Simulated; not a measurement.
# CdAlF6, r2SCAN: a self-consistent calculation at fixed positions

Program: an electronic-structure code (development build), plane waves with its own PAW datasets. The cell is a known structure type with other elements put in, then strained and with its atoms displaced. It was generated, and needn't be a real material.

## Input

Lengths are in Å, energies in eV and positions fractional. Keys for the starting density, mixing and convergence are left out.

```yaml
crystal:
  lattice:
    - [2.686611, 4.621645, 0.0402]
    - [-2.58538, 4.563199, 0.015744]
    - [-0.011421, -3.032133, 4.781132]
  atoms:
    - { symbol: Cd, position: [0.485583, 0.506426, 0.501339] }
    - { symbol: Al, position: [0.000302, 0.005192, 0.0009] }
    - { symbol: F, position: [0.217643, 0.623774, 0.775885] }
    - { symbol: F, position: [0.921729, 0.227176, 0.778635] }
    - { symbol: F, position: [0.637287, 0.938249, 0.781543] }
    - { symbol: F, position: [0.773024, 0.373588, 0.232147] }
    - { symbol: F, position: [0.0771, 0.770675, 0.227692] }
    - { symbol: F, position: [0.372556, 0.069915, 0.226487] }
kpoints:
  mp_grid: { grid: [4, 4, 4], shift: [0.5, 0.0, 0.0] }
magnetization:
  spin_polarized: false
scf:
  occupations: { method: fermi_dirac }
  lower_state_search: "off"
hamiltonian:
  pseudopotentials: { kind: paw }
  xc: r2scan
basis:
  ecutwfc: 500
```

## Result

- Free energy: -13670.9986 eV per cell, -1708.8748 eV per atom (its zero depends on the PAW datasets)
- Energy extrapolated to zero smearing: -13670.8683 eV per cell
- Valence electrons: 65
- k-points at the start of the run: 32
- Spin: not polarised

Electrons near each atom are the smooth valence density's integral over a sphere (radii in Å: Cd 1.40, Al 1.40, F 0.96). The spheres may overlap, only waves up to 11 Å⁻¹ are summed, and the values aren't ionic charges.

| Atom | Electrons |
|---|---|
| Cd 1 | 18.39 |
| Al 2 | 3.30 |
| F 3 | 6.68 |
| F 4 | 6.69 |
| F 5 | 6.67 |
| F 6 | 6.67 |
| F 7 | 6.67 |
| F 8 | 6.68 |

Long-wave Fourier components of the smooth valence density, as its integral over the cell times exp(-iG·r), in electrons:

| h k l | d, Å | Re | Im |
|---|---|---|---|
| 0 0 1 | 4.799 | -9.25 | -0.01 |
| 1 0 0 | 4.413 | -10.1 | -1.08 |
| 1 1 -1 | 4.359 | -9.60 | -0.64 |
| 0 1 0 | 4.318 | -10.6 | 0.25 |
| 1 1 0 | 3.892 | 19.0 | 1.72 |
| 1 0 -1 | 3.861 | 19.2 | 1.00 |
| 0 1 -1 | 3.836 | 18.4 | -0.58 |
| 1 0 1 | 2.858 | 11.4 | 1.70 |
| 1 1 -2 | 2.816 | 11.6 | 0.04 |
| 0 1 1 | 2.815 | 12.7 | -0.51 |
| 2 1 -1 | 2.673 | -2.53 | 2.02 |
| 1 -1 0 | 2.635 | -2.66 | 1.47 |
| 1 2 -1 | 2.622 | -0.38 | -0.21 |
| 1 1 1 | 2.453 | -15.3 | -0.20 |

This state isn't known to be the ground state.
